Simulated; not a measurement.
# BNOS2AlC2H7, r2SCAN: a self-consistent calculation at fixed positions

Program: an electronic-structure code (development build), plane waves with its own PAW datasets. The system is an isolated atom, molecule or cluster in a periodic box.

## Input

Lengths are in Å, energies in eV and positions fractional. Keys for the starting density, mixing and convergence are left out.

```yaml
crystal:
  lattice:
    - [13.827399, 0.0, 0.0]
    - [0.0, 14.056082, 0.0]
    - [0.0, 0.0, 12.590597]
  atoms:
    - { symbol: B, position: [0.637492054, 0.516834482, 0.412416044] }
    - { symbol: "N", position: [0.527211499, 0.505026552, 0.399932978] }
    - { symbol: O, position: [0.67962413, 0.54079556, 0.520829092] }
    - { symbol: S, position: [0.646227222, 0.653891771, 0.548251163] }
    - { symbol: Al, position: [0.488762173, 0.400355387, 0.487064002] }
    - { symbol: C, position: [0.370129135, 0.415631135, 0.578231029] }
    - { symbol: S, position: [0.46444899, 0.604567583, 0.432873944] }
    - { symbol: C, position: [0.51780497, 0.632371837, 0.5634502] }
    - { symbol: H, position: [0.687472354, 0.513497088, 0.343227927] }
    - { symbol: H, position: [0.542001709, 0.307443019, 0.490862084] }
    - { symbol: H, position: [0.384992437, 0.386181096, 0.656772073] }
    - { symbol: H, position: [0.312527646, 0.378962442, 0.542367807] }
    - { symbol: H, position: [0.353583589, 0.490276376, 0.586650403] }
    - { symbol: H, position: [0.505764431, 0.571989025, 0.612406068] }
    - { symbol: H, position: [0.483939928, 0.692556981, 0.595918287] }
kpoints:
  mp_grid: { grid: [1, 1, 1], shift: [0.0, 0.0, 0.0] }
magnetization:
  spin_polarized: false
scf:
  occupations: { method: gaussian, width: 0.0176 }
  lower_state_search: "off"
hamiltonian:
  pseudopotentials: { kind: paw }
  xc: r2scan
basis:
  ecutwfc: 500
```

## Result

- Free energy: -4075.2999 eV per cell, -271.6867 eV per atom (its zero depends on the PAW datasets)
- Energy extrapolated to zero smearing: -4075.2999 eV per cell
- Valence electrons: 44
- k-points at the start of the run: 1
- Spin: not polarised

Electrons near each atom are the smooth valence density's integral over a sphere (radii in Å: B 1.15, N 1.02, O 0.95, S 1.32, Al 1.40, C 1.06, H 0.66). The spheres may overlap, only waves up to 11 Å⁻¹ are summed, and the values aren't ionic charges.

| Atom | Electrons |
|---|---|
| B 1 | 3.63 |
| N 2 | 5.21 |
| O 3 | 5.82 |
| S 4 | 5.83 |
| Al 5 | 2.57 |
| C 6 | 4.51 |
| S 7 | 5.83 |
| C 8 | 4.48 |
| H 9 | 0.87 |
| H 10 | 0.73 |
| H 11 | 0.87 |
| H 12 | 0.92 |
| H 13 | 0.88 |
| H 14 | 0.91 |
| H 15 | 0.92 |

Long-wave Fourier components of the smooth valence density, as its integral over the cell times exp(-iG·r), in electrons:

| h k l | d, Å | Re | Im |
|---|---|---|---|
| 0 1 0 | 14.056 | -34.6 | 8.70 |
| 1 0 0 | 13.827 | -32.5 | 7.90 |
| 0 0 1 | 12.591 | -37.9 | 0.71 |
| 1 1 0 | 9.857 | 18.1 | -13.1 |
| 1 -1 0 | 9.857 | 32.3 | 0.38 |
| 0 1 1 | 9.378 | 29.5 | -7.00 |
| 0 1 -1 | 9.378 | 29.8 | -8.57 |
| 1 0 1 | 9.309 | 30.0 | -6.87 |
| 1 0 -1 | 9.309 | 25.8 | -7.78 |
| 1 1 1 | 7.761 | -17.4 | 7.65 |
| 1 1 -1 | 7.761 | -12.9 | 15.8 |
| 1 -1 1 | 7.761 | -30.2 | 1.09 |
| 1 -1 -1 | 7.761 | -25.2 | -1.26 |
| 0 2 0 | 7.028 | 14.9 | -10.8 |

This state isn't known to be the ground state.
